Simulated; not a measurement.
# Ca2Pt2B6, LDA: a self-consistent calculation at fixed positions

Program: an electronic-structure code (development build), plane waves with its own PAW datasets. The cell is a known structure type with other elements put in, then strained and with its atoms displaced. It was generated, and needn't be a real material.

## Input

Lengths are in Å, energies in eV and positions fractional. Keys for the starting density, mixing and convergence are left out.

```yaml
crystal:
  lattice:
    - [2.954597, 0.074017, 0.031424]
    - [1.359861, -4.766218, -0.057994]
    - [-0.073889, -0.109232, -6.911327]
  atoms:
    - { symbol: Ca, position: [0.231556, 0.503459, 0.75902] }
    - { symbol: Ca, position: [0.720501, 0.50014, 0.244117] }
    - { symbol: Pt, position: [0.036771, 0.990804, 0.006703] }
    - { symbol: Pt, position: [0.009556, 0.015012, 0.507805] }
    - { symbol: B, position: [0.902914, 0.131955, 0.753433] }
    - { symbol: B, position: [0.072998, 0.852034, 0.244365] }
    - { symbol: B, position: [0.612929, 0.762111, 0.967822] }
    - { symbol: B, position: [0.332257, 0.247904, 0.447834] }
    - { symbol: B, position: [0.362587, 0.240265, 0.046775] }
    - { symbol: B, position: [0.647703, 0.732151, 0.539177] }
kpoints:
  mp_grid: { grid: [6, 4, 3], shift: [0.5, 0.0, 0.0] }
magnetization:
  spin_polarized: false
scf:
  occupations: { method: gaussian, width: 0.0347 }
  lower_state_search: "off"
hamiltonian:
  pseudopotentials: { kind: paw }
  xc: lda
basis:
  ecutwfc: 420
```

## Result

- Free energy: -28915.0430 eV per cell, -2891.5043 eV per atom (its zero depends on the PAW datasets)
- Energy extrapolated to zero smearing: -28915.0418 eV per cell
- Valence electrons: 74
- k-points at the start of the run: 36
- Spin: not polarised

Electrons near each atom are the smooth valence density's integral over a sphere (radii in Å: Ca 1.40, Pt 1.40, B 1.15). The spheres may overlap, only waves up to 11 Å⁻¹ are summed, and the values aren't ionic charges.

| Atom | Electrons |
|---|---|
| Ca 1 | 9.36 |
| Ca 2 | 9.53 |
| Pt 3 | 18.97 |
| Pt 4 | 18.58 |
| B 5 | 3.72 |
| B 6 | 3.71 |
| B 7 | 3.67 |
| B 8 | 3.73 |
| B 9 | 3.57 |
| B 10 | 3.11 |

Long-wave Fourier components of the smooth valence density, as its integral over the cell times exp(-iG·r), in electrons:

| h k l | d, Å | Re | Im |
|---|---|---|---|
| 0 0 1 | 6.908 | 1.03 | -0.34 |
| 0 1 0 | 4.797 | 16.0 | -0.24 |
| 0 1 1 | 3.997 | 0.61 | 2.30 |
| 0 1 -1 | 3.885 | -0.87 | 1.85 |
| 0 0 2 | 3.454 | 13.7 | -2.05 |
| 1 0 0 | 2.861 | 19.1 | -3.16 |
| 0 1 2 | 2.844 | 29.7 | -2.42 |
| 1 1 0 | 2.783 | 18.9 | -3.41 |
| 0 1 -2 | 2.764 | 28.5 | 1.62 |
| 1 0 -1 | 2.670 | -8.48 | -3.37 |
| 1 0 1 | 2.617 | 7.18 | -0.18 |
| 1 1 -1 | 2.591 | 8.43 | 1.03 |
| 1 1 1 | 2.572 | -8.15 | -0.97 |
| 0 2 0 | 2.398 | 22.0 | -1.08 |

This state isn't known to be the ground state.
